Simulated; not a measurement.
# AuNi2S2, r2SCAN: a self-consistent calculation at fixed positions

Program: an electronic-structure code (development build), plane waves with its own PAW datasets. The cell is a known structure type with other elements put in, then strained and with its atoms displaced. It was generated, and needn't be a real material.

## Input

Lengths are in Å, energies in eV and positions fractional. Keys for the starting density, mixing and convergence are left out.

```yaml
crystal:
  lattice:
    - [-0.003289, 3.548157, -0.008033]
    - [3.492035, -0.003289, 0.064981]
    - [1.629287, 1.786661, -6.228542]
  atoms:
    - { symbol: Au, position: [0.988882, 0.998488, 0.99221] }
    - { symbol: Ni, position: [0.683669, 0.182425, 0.529566], spin: 2.0 }
    - { symbol: Ni, position: [0.21907, 0.809387, 0.496238], spin: -2.0 }
    - { symbol: S, position: [0.397988, 0.408387, 0.295905] }
    - { symbol: S, position: [0.620522, 0.688624, 0.712071] }
kpoints:
  mp_grid: { grid: [5, 5, 3], shift: [0.0, 0.5, 0.5] }
magnetization:
  spin_polarized: true
scf:
  occupations: { method: gaussian, width: 0.2398 }
hamiltonian:
  pseudopotentials: { kind: paw }
  xc: r2scan
basis:
  ecutwfc: 500
```

## Result

- Free energy: -26664.1375 eV per cell, -5332.8275 eV per atom (its zero depends on the PAW datasets)
- Energy extrapolated to zero smearing: -26664.0821 eV per cell
- Valence electrons: 67
- k-points at the start of the run: 38
- Spin: collinear, with every site's spin moment under 0.01 μB

Electrons near each atom are the smooth valence density's integral over a sphere (radii in Å: Au 1.40, Ni 1.38, S 1.32). The spheres may overlap, only waves up to 11 Å⁻¹ are summed, and the values aren't ionic charges.

| Atom | Electrons |
|---|---|
| Au 1 | 17.62 |
| Ni 2 | 18.79 |
| Ni 3 | 18.46 |
| S 4 | 5.61 |
| S 5 | 5.99 |

Long-wave Fourier components of the smooth valence density, as its integral over the cell times exp(-iG·r), in electrons:

| h k l | d, Å | Re | Im |
|---|---|---|---|
| 0 0 1 | 6.254 | -18.8 | 3.56 |
| 1 0 1 | 3.417 | 10.5 | 1.79 |
| 1 0 0 | 3.409 | 5.13 | 0.22 |
| 0 1 0 | 3.394 | 20.4 | 1.60 |
| 0 1 1 | 3.330 | 1.13 | 2.35 |
| 0 0 2 | 3.127 | 34.2 | -2.97 |
| 0 1 -1 | 2.726 | 1.96 | -2.88 |
| 1 0 2 | 2.708 | 17.1 | 1.70 |
| 1 0 -1 | 2.696 | 19.3 | 2.21 |
| 0 1 2 | 2.629 | 18.6 | -0.83 |
| 1 -1 0 | 2.490 | -9.62 | -5.07 |
| 1 1 1 | 2.486 | -9.08 | -5.66 |
| 1 -1 1 | 2.337 | 29.1 | 4.96 |
| 1 1 0 | 2.329 | 28.3 | 7.50 |

This state isn't known to be the ground state.
